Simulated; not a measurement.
# P2Se2Ho2, PBE: a self-consistent calculation at fixed positions

Program: an electronic-structure code (development build), plane waves with its own PAW datasets. The cell is a known structure type with other elements put in, then strained and with its atoms displaced. It was generated, and needn't be a real material.

## Input

Lengths are in Å, energies in eV and positions fractional. Keys for the starting density, mixing and convergence are left out.

```yaml
crystal:
  lattice:
    - [3.895167, 0.000375, -0.007529]
    - [0.000375, 3.880891, -0.003379]
    - [-0.015759, -0.007074, 8.170578]
  atoms:
    - { symbol: P, position: [0.975616, 0.993604, 0.989602] }
    - { symbol: P, position: [0.439362, 0.509582, 0.007814] }
    - { symbol: Se, position: [0.481977, 0.001485, 0.666886] }
    - { symbol: Se, position: [0.990591, 0.443934, 0.360146] }
    - { symbol: Ho, position: [0.538701, 0.958714, 0.275706] }
    - { symbol: Ho, position: [0.995282, 0.481294, 0.748812] }
kpoints:
  mp_grid: { grid: [5, 5, 3], shift: [0.5, 0.0, 0.0] }
magnetization:
  spin_polarized: false
scf:
  occupations: { method: fermi_dirac }
  lower_state_search: "off"
hamiltonian:
  pseudopotentials: { kind: paw }
  xc: pbe
basis:
  ecutwfc: 420
```

## Result

- Free energy: -35090.2591 eV per cell, -5848.3765 eV per atom (its zero depends on the PAW datasets)
- Energy extrapolated to zero smearing: -35089.6547 eV per cell
- Valence electrons: 84
- k-points at the start of the run: 38
- Spin: not polarised

Electrons near each atom are the smooth valence density's integral over a sphere (radii in Å: P 1.39, Se 1.40, Ho 1.40). The spheres may overlap, only waves up to 11 Å⁻¹ are summed, and the values aren't ionic charges.

| Atom | Electrons |
|---|---|
| P 1 | 4.36 |
| P 2 | 4.34 |
| Se 3 | 15.10 |
| Se 4 | 15.13 |
| Ho 5 | 19.01 |
| Ho 6 | 19.08 |

Long-wave Fourier components of the smooth valence density, as its integral over the cell times exp(-iG·r), in electrons:

| h k l | d, Å | Re | Im |
|---|---|---|---|
| 0 0 1 | 8.171 | -11.7 | 1.79 |
| 0 0 2 | 4.085 | -34.7 | 6.51 |
| 1 0 0 | 3.895 | 0.72 | 3.01 |
| 0 1 0 | 3.881 | 0.31 | -2.00 |
| 1 0 -1 | 3.521 | -4.14 | -10.9 |
| 1 0 1 | 3.511 | 5.49 | 9.13 |
| 0 1 -1 | 3.508 | -3.49 | 12.1 |
| 0 1 1 | 3.503 | 1.44 | -7.43 |
| 1 0 -2 | 2.825 | 5.03 | -18.7 |
| 0 1 -2 | 2.816 | -4.88 | 13.5 |
| 1 0 2 | 2.814 | -0.32 | 12.3 |
| 0 1 2 | 2.811 | -0.02 | -15.0 |
| 1 1 0 | 2.749 | -42.1 | -6.50 |
| 1 -1 0 | 2.749 | -41.1 | 9.76 |

This state isn't known to be the ground state.
